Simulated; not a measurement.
# O, PBE: a self-consistent calculation at fixed positions

Program: an electronic-structure code (development build), plane waves with its own PAW datasets. The system is an isolated atom, molecule or cluster in a periodic box.

## Input

Lengths are in Å, energies in eV and positions fractional. Keys for the starting density, mixing and convergence are left out.

```yaml
crystal:
  lattice:
    - [10.080278, 0.0, 0.0]
    - [0.0, 8.315627, 0.0]
    - [0.0, 0.0, 9.658536]
  atoms:
    - { symbol: O, position: [0.648493, 0.182503, 0.637825] }
kpoints:
  mp_grid: { grid: [1, 1, 1], shift: [0.0, 0.0, 0.0] }
magnetization:
  spin_polarized: false
scf:
  occupations: { method: gaussian, width: 0.0479 }
  lower_state_search: "off"
hamiltonian:
  pseudopotentials: { kind: paw }
  xc: pbe
basis:
  ecutwfc: 420
```

## Result

- Free energy: -560.0310 eV per cell, -560.0310 eV per atom (its zero depends on the PAW datasets)
- Energy extrapolated to zero smearing: -559.9940 eV per cell
- Valence electrons: 6
- k-points at the start of the run: 1
- Spin: not polarised

Electrons near each atom are the smooth valence density's integral over a sphere (radii in Å: O 0.95). The spheres may overlap, only waves up to 11 Å⁻¹ are summed, and the values aren't ionic charges.

| Atom | Electrons |
|---|---|
| O 1 | 5.00 |

Long-wave Fourier components of the smooth valence density, as its integral over the cell times exp(-iG·r), in electrons:

| h k l | d, Å | Re | Im |
|---|---|---|---|
| 1 0 0 | 10.080 | -3.45 | 4.65 |
| 0 0 1 | 9.659 | -3.74 | 4.40 |
| 0 1 0 | 8.316 | 2.35 | -5.19 |
| 1 0 1 | 6.974 | -1.26 | -5.44 |
| 1 0 -1 | 6.974 | 5.57 | -0.37 |
| 1 1 0 | 6.415 | 2.68 | 4.81 |
| 1 -1 0 | 6.415 | -5.38 | -1.17 |
| 0 1 1 | 6.302 | 2.35 | 4.97 |
| 0 1 -1 | 6.302 | -5.28 | 1.52 |
| 1 1 1 | 5.343 | -5.21 | -1.03 |
| 1 1 -1 | 5.343 | 1.86 | -4.98 |
| 1 -1 1 | 5.343 | 4.22 | -3.22 |
| 1 -1 -1 | 5.343 | 2.50 | 4.68 |
| 2 0 0 | 5.040 | -1.52 | -5.01 |

This state isn't known to be the ground state.
